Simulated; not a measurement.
# O, PBE: a self-consistent calculation at fixed positions

Program: an electronic-structure code (development build), plane waves with its own PAW datasets. The system is an isolated atom, molecule or cluster in a periodic box.

## Input

Lengths are in Å, energies in eV and positions fractional. Keys for the starting density, mixing and convergence are left out.

```yaml
crystal:
  lattice:
    - [10.548993, 0.0, 0.0]
    - [0.0, 9.308271, 0.0]
    - [0.0, 0.0, 9.74407]
  atoms:
    - { symbol: O, position: [0.780343, 0.868451, 0.717748] }
kpoints:
  mp_grid: { grid: [1, 1, 1], shift: [0.0, 0.0, 0.0] }
magnetization:
  spin_polarized: false
scf:
  occupations: { method: fermi_dirac, width: 0.0588 }
  lower_state_search: "off"
hamiltonian:
  pseudopotentials: { kind: paw }
  xc: pbe
basis:
  ecutwfc: 420
```

## Result

- Free energy: -560.1821 eV per cell, -560.1821 eV per atom (its zero depends on the PAW datasets)
- Energy extrapolated to zero smearing: -560.0698 eV per cell
- Valence electrons: 6
- k-points at the start of the run: 1
- Spin: not polarised

Electrons near each atom are the smooth valence density's integral over a sphere (radii in Å: O 0.95). The spheres may overlap, only waves up to 11 Å⁻¹ are summed, and the values aren't ionic charges.

| Atom | Electrons |
|---|---|
| O 1 | 5.00 |

Long-wave Fourier components of the smooth valence density, as its integral over the cell times exp(-iG·r), in electrons:

| h k l | d, Å | Re | Im |
|---|---|---|---|
| 1 0 0 | 10.549 | 1.10 | 5.70 |
| 0 0 1 | 9.744 | -1.16 | 5.66 |
| 0 1 0 | 9.308 | 3.90 | 4.24 |
| 1 0 1 | 7.158 | -5.60 | -0.07 |
| 1 0 -1 | 7.158 | 5.17 | -2.15 |
| 1 1 0 | 6.980 | -3.31 | 4.49 |
| 1 -1 0 | 6.980 | 4.75 | 2.93 |
| 0 1 1 | 6.731 | -4.76 | 2.86 |
| 0 1 -1 | 6.731 | 3.24 | -4.51 |
| 1 1 1 | 5.674 | -3.60 | -4.00 |
| 1 1 -1 | 5.674 | 4.89 | 2.26 |
| 1 -1 1 | 5.674 | -3.69 | 3.92 |
| 1 -1 -1 | 5.674 | 1.85 | -5.05 |
| 2 0 0 | 5.274 | -4.91 | 1.97 |

This state isn't known to be the ground state.
